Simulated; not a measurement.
# FeGeAu2S4, a composed functional: a self-consistent calculation at fixed positions

Program: an electronic-structure code (development build), plane waves with its own PAW datasets. The cell is a known structure type with other elements put in, then strained and with its atoms displaced. It was generated, and needn't be a real material.

## Input

Lengths are in Å, energies in eV and positions fractional. Keys for the starting density, mixing and convergence are left out.

```yaml
crystal:
  lattice:
    - [0.017891, 5.646265, -0.058078]
    - [5.534991, 0.017891, 0.000204]
    - [2.776241, 2.889119, -5.641577]
  atoms:
    - { symbol: Fe, position: [0.017284, 0.031021, 0.989511] }
    - { symbol: Ge, position: [0.508648, 0.48993, 0.992333] }
    - { symbol: Au, position: [0.24444, 0.734953, 0.516446] }
    - { symbol: Au, position: [0.761659, 0.246129, 0.498656] }
    - { symbol: S, position: [0.372945, 0.352781, 0.734519] }
    - { symbol: S, position: [0.604043, 0.109595, 0.257478] }
    - { symbol: S, position: [0.884482, 0.87828, 0.753566] }
    - { symbol: S, position: [0.093926, 0.625381, 0.269583] }
kpoints:
  mp_grid: { grid: [4, 4, 3], shift: [0.0, 0.0, 0.5] }
magnetization:
  spin_polarized: false
scf:
  occupations: { method: fermi_dirac, width: 0.0107 }
  lower_state_search: "off"
hamiltonian:
  pseudopotentials: { kind: paw }
  xc:
    exchange: { pbe: { weight: 1.0, kappa: 0.461, mu: 0.2229 } }
    correlation: pbe
basis:
  ecutwfc: 420
```

## Result

- Free energy: -38625.8462 eV per cell, -4828.2308 eV per atom (its zero depends on the PAW datasets)
- Energy extrapolated to zero smearing: -38625.8436 eV per cell
- Valence electrons: 92
- k-points at the start of the run: 26
- Spin: not polarised

Electrons near each atom are the smooth valence density's integral over a sphere (radii in Å: Fe 1.40, Ge 1.40, Au 1.40, S 1.32). The spheres may overlap, only waves up to 11 Å⁻¹ are summed, and the values aren't ionic charges.

| Atom | Electrons |
|---|---|
| Fe 1 | 15.46 |
| Ge 2 | 12.66 |
| Au 3 | 18.00 |
| Au 4 | 18.00 |
| S 5 | 5.50 |
| S 6 | 5.37 |
| S 7 | 5.38 |
| S 8 | 5.35 |

Long-wave Fourier components of the smooth valence density, as its integral over the cell times exp(-iG·r), in electrons:

| h k l | d, Å | Re | Im |
|---|---|---|---|
| 0 0 1 | 5.612 | -7.21 | 3.08 |
| 1 0 1 | 5.085 | 2.72 | 0.12 |
| 1 0 0 | 5.002 | 4.15 | -0.92 |
| 0 1 0 | 4.964 | 1.60 | -3.62 |
| 0 1 1 | 4.964 | 2.72 | -2.70 |
| 1 1 1 | 3.965 | -4.79 | -1.83 |
| 1 -1 0 | 3.940 | -4.47 | 0.60 |
| 1 1 2 | 3.260 | 47.4 | -13.8 |
| 1 -1 1 | 3.246 | 46.4 | 9.63 |
| 1 1 0 | 3.217 | 44.4 | 8.84 |
| 1 -1 -1 | 3.203 | 46.6 | -13.3 |
| 1 0 2 | 3.148 | 0.05 | 0.75 |
| 0 1 -1 | 3.100 | 3.54 | -2.97 |
| 0 1 2 | 3.099 | 2.41 | -2.10 |

This state isn't known to be the ground state.
